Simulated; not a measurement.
# NdNi5, PBE: a self-consistent calculation at fixed positions

Program: an electronic-structure code (development build), plane waves with its own PAW datasets. The cell is a known structure type with other elements put in, then strained and with its atoms displaced. It was generated, and needn't be a real material.

## Input

Lengths are in Å, energies in eV and positions fractional. Keys for the starting density, mixing and convergence are left out.

```yaml
crystal:
  lattice:
    - [2.611379, 4.493483, 0.061429]
    - [-2.587123, 4.479479, 0.110095]
    - [-0.038441, 0.078223, 3.983769]
  atoms:
    - { symbol: Nd, position: [0.009194, 0.992953, 0.991933] }
    - { symbol: Ni, position: [0.521828, 0.494085, 0.486374] }
    - { symbol: Ni, position: [0.478086, 0.997874, 0.494107] }
    - { symbol: Ni, position: [0.998476, 0.502315, 0.497022] }
    - { symbol: Ni, position: [0.349436, 0.315466, 0.004665] }
    - { symbol: Ni, position: [0.642301, 0.677159, 0.014669] }
kpoints:
  mp_grid: { grid: [4, 4, 5], shift: [0.5, 0.0, 0.5] }
magnetization:
  spin_polarized: false
scf:
  occupations: { method: fermi_dirac }
  lower_state_search: "off"
hamiltonian:
  pseudopotentials: { kind: paw }
  xc: pbe
basis:
  ecutwfc: 420
```

## Result

- Free energy: -36529.3023 eV per cell, -6088.2171 eV per atom (its zero depends on the PAW datasets)
- Energy extrapolated to zero smearing: -36528.9039 eV per cell
- Valence electrons: 104
- k-points at the start of the run: 40
- Spin: not polarised

Electrons near each atom are the smooth valence density's integral over a sphere (radii in Å: Nd 1.40, Ni 1.38). The spheres may overlap, only waves up to 11 Å⁻¹ are summed, and the values aren't ionic charges.

| Atom | Electrons |
|---|---|
| Nd 1 | 11.50 |
| Ni 2 | 17.68 |
| Ni 3 | 17.69 |
| Ni 4 | 17.59 |
| Ni 5 | 17.64 |
| Ni 6 | 17.72 |

Long-wave Fourier components of the smooth valence density, as the integral over the cell of the density times exp(-iG·r), in electrons:

| h k l | d, Å | Re | Im |
|---|---|---|---|
| 1 0 0 | 4.509 | -25.0 | -0.92 |
| 0 1 0 | 4.485 | -19.4 | -0.03 |
| 1 1 0 | 4.484 | -20.8 | -4.72 |
| 0 0 1 | 3.981 | -6.42 | -3.56 |
| 1 1 1 | 3.036 | 6.53 | 3.36 |
| 0 1 1 | 3.032 | 9.46 | 2.08 |
| 1 0 1 | 2.989 | 4.09 | 1.78 |
| 1 0 -1 | 2.980 | 2.53 | -3.71 |
| 0 1 -1 | 2.926 | 7.71 | -1.84 |
| 1 1 -1 | 2.921 | 8.15 | 2.00 |
| 1 -1 0 | 2.599 | 17.1 | -4.51 |
| 2 1 0 | 2.598 | 17.2 | 7.97 |
| 1 2 0 | 2.585 | 17.8 | 0.47 |
| 2 0 0 | 2.254 | 31.5 | -0.56 |

This state isn't known to be the ground state. Spin polarisation was switched off, and a magnetic state may lie much lower.
